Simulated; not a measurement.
# Cu4Zn2Ga2S8, r2SCAN: a self-consistent calculation at fixed positions

Program: an electronic-structure code (development build), plane waves with its own PAW datasets. The cell is a known structure type with other elements put in, then strained and with its atoms displaced. It was generated, and needn't be a real material.

## Input

Lengths are in Å, energies in eV and positions fractional. Keys for the starting density, mixing and convergence are left out.

```yaml
crystal:
  lattice:
    - [7.759003, -0.02705, -0.003216]
    - [-0.023278, 6.644823, 0.032479]
    - [-0.002654, 0.031156, 6.426197]
  atoms:
    - { symbol: Cu, position: [0.243353, 0.164901, 0.33066] }
    - { symbol: Cu, position: [0.278141, 0.805439, 0.83081] }
    - { symbol: Cu, position: [0.756959, 0.227836, 0.350005] }
    - { symbol: Cu, position: [0.755971, 0.842026, 0.835601] }
    - { symbol: Zn, position: [0.000734, 0.355772, 0.832631] }
    - { symbol: Zn, position: [0.505648, 0.627255, 0.330995] }
    - { symbol: Ga, position: [0.995068, 0.707905, 0.351766] }
    - { symbol: Ga, position: [0.505412, 0.359085, 0.821265] }
    - { symbol: S, position: [0.968525, 0.351628, 0.432934] }
    - { symbol: S, position: [0.519189, 0.629298, 0.97687] }
    - { symbol: S, position: [0.99536, 0.647226, 0.974989] }
    - { symbol: S, position: [0.479956, 0.322982, 0.505607] }
    - { symbol: S, position: [0.279582, 0.196257, 0.969387] }
    - { symbol: S, position: [0.247253, 0.834167, 0.484934] }
    - { symbol: S, position: [0.733523, 0.161042, 0.934042] }
    - { symbol: S, position: [0.759655, 0.821506, 0.450351] }
kpoints:
  mp_grid: { grid: [3, 3, 3], shift: [0.0, 0.0, 0.0] }
magnetization:
  spin_polarized: false
scf:
  occupations: { method: fermi_dirac }
  lower_state_search: "off"
hamiltonian:
  pseudopotentials: { kind: paw }
  xc: r2scan
basis:
  ecutwfc: 500
```

## Result

- Free energy: -48009.8661 eV per cell, -3000.6166 eV per atom (its zero depends on the PAW datasets)
- Energy extrapolated to zero smearing: -48009.7059 eV per cell
- Valence electrons: 174
- k-points at the start of the run: 14
- Spin: not polarised

Electrons near each atom are the smooth valence density's integral over a sphere (radii in Å: Cu 1.40, Zn 1.40, Ga 1.40, S 1.32). The spheres may overlap, only waves up to 11 Å⁻¹ are summed, and the values aren't ionic charges.

| Atom | Electrons |
|---|---|
| Cu 1 | 18.36 |
| Cu 2 | 18.34 |
| Cu 3 | 18.76 |
| Cu 4 | 18.45 |
| Zn 5 | 11.25 |
| Zn 6 | 11.24 |
| Ga 7 | 12.31 |
| Ga 8 | 12.84 |
| S 9 | 5.69 |
| S 10 | 5.59 |
| S 11 | 5.41 |
| S 12 | 5.60 |
| S 13 | 5.35 |
| S 14 | 5.39 |
| S 15 | 5.37 |
| S 16 | 5.47 |

Long-wave Fourier components of the smooth valence density, as its integral over the cell times exp(-iG·r), in electrons:

| h k l | d, Å | Re | Im |
|---|---|---|---|
| 1 0 0 | 7.759 | -2.04 | 2.65 |
| 0 1 0 | 6.644 | -0.17 | -0.92 |
| 0 0 1 | 6.426 | -2.99 | 2.63 |
| 1 -1 0 | 5.064 | 1.50 | -5.87 |
| 1 1 0 | 5.029 | 6.54 | -0.97 |
| 1 0 -1 | 4.951 | -3.82 | 5.47 |
| 1 0 1 | 4.947 | -4.81 | -7.60 |
| 0 1 1 | 4.642 | -21.9 | 14.1 |
| 0 1 -1 | 4.597 | 20.6 | 12.1 |
| 1 -1 -1 | 3.993 | 9.95 | 13.7 |
| 1 1 1 | 3.974 | -13.3 | 2.00 |
| 1 -1 1 | 3.962 | -8.39 | 2.86 |
| 1 1 -1 | 3.947 | 2.99 | 3.16 |
| 2 0 0 | 3.879 | -24.1 | 8.65 |

This state isn't known to be the ground state.
